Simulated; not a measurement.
# Ga2Te4Si2, r2SCAN: a self-consistent calculation at fixed positions

Program: an electronic-structure code (development build), plane waves with its own PAW datasets. The cell is a known structure type with other elements put in, then strained and with its atoms displaced. It was generated, and needn't be a real material.

## Input

Lengths are in Å, energies in eV and positions fractional. Keys for the starting density, mixing and convergence are left out.

```yaml
crystal:
  lattice:
    - [-0.025971, -0.046272, 6.430072]
    - [4.207063, -4.026201, 3.227499]
    - [4.147389, 3.940556, -3.259387]
  atoms:
    - { symbol: Ga, position: [0.811494, 0.484639, 0.475164] }
    - { symbol: Ga, position: [0.281524, 0.511969, 0.520325] }
    - { symbol: Te, position: [0.690584, 0.49894, 0.819309] }
    - { symbol: Te, position: [0.171777, 0.1696, 0.482304] }
    - { symbol: Te, position: [0.319883, 0.531327, 0.165345] }
    - { symbol: Te, position: [0.835555, 0.825057, 0.475318] }
    - { symbol: Si, position: [0.291298, 0.986439, 0.033339] }
    - { symbol: Si, position: [0.73569, 0.013321, 0.979062] }
kpoints:
  mp_grid: { grid: [4, 3, 3], shift: [0.0, 0.5, 0.0] }
magnetization:
  spin_polarized: false
scf:
  occupations: { method: fermi_dirac, width: 0.053 }
  lower_state_search: "off"
hamiltonian:
  pseudopotentials: { kind: paw }
  xc: r2scan
basis:
  ecutwfc: 500
```

## Result

- Free energy: -36833.6456 eV per cell, -4604.2057 eV per atom (its zero depends on the PAW datasets)
- Energy extrapolated to zero smearing: -36833.6283 eV per cell
- Valence electrons: 98
- k-points at the start of the run: 19
- Spin: not polarised

Electrons near each atom are the smooth valence density's integral over a sphere (radii in Å: Ga 1.40, Te 1.40, Si 1.40). The spheres may overlap, only waves up to 11 Å⁻¹ are summed, and the values aren't ionic charges.

| Atom | Electrons |
|---|---|
| Ga 1 | 12.59 |
| Ga 2 | 12.46 |
| Te 3 | 14.20 |
| Te 4 | 14.31 |
| Te 5 | 14.18 |
| Te 6 | 14.28 |
| Si 7 | 2.62 |
| Si 8 | 2.59 |

Long-wave Fourier components of the smooth valence density, as its integral over the cell times exp(-iG·r), in electrons:

| h k l | d, Å | Re | Im |
|---|---|---|---|
| 0 1 0 | 5.808 | -31.6 | 2.53 |
| 0 0 1 | 5.687 | -31.5 | -3.49 |
| 1 0 -1 | 5.115 | -1.78 | 2.31 |
| 1 1 0 | 5.075 | -2.04 | -1.46 |
| 1 1 -1 | 5.027 | 2.90 | -0.37 |
| 1 0 0 | 4.956 | 3.64 | -0.48 |
| 0 1 1 | 4.176 | 5.01 | -0.80 |
| 0 1 -1 | 3.959 | 0.33 | 3.12 |
| 1 -1 -1 | 3.225 | -28.3 | 1.36 |
| 1 2 0 | 3.224 | -32.5 | 2.72 |
| 2 1 -1 | 3.215 | 21.7 | 3.10 |
| 1 0 -2 | 3.201 | 36.3 | -7.71 |
| 1 1 1 | 3.163 | 27.5 | 0.56 |
| 1 2 -1 | 3.159 | 27.3 | -4.51 |

This state isn't known to be the ground state.
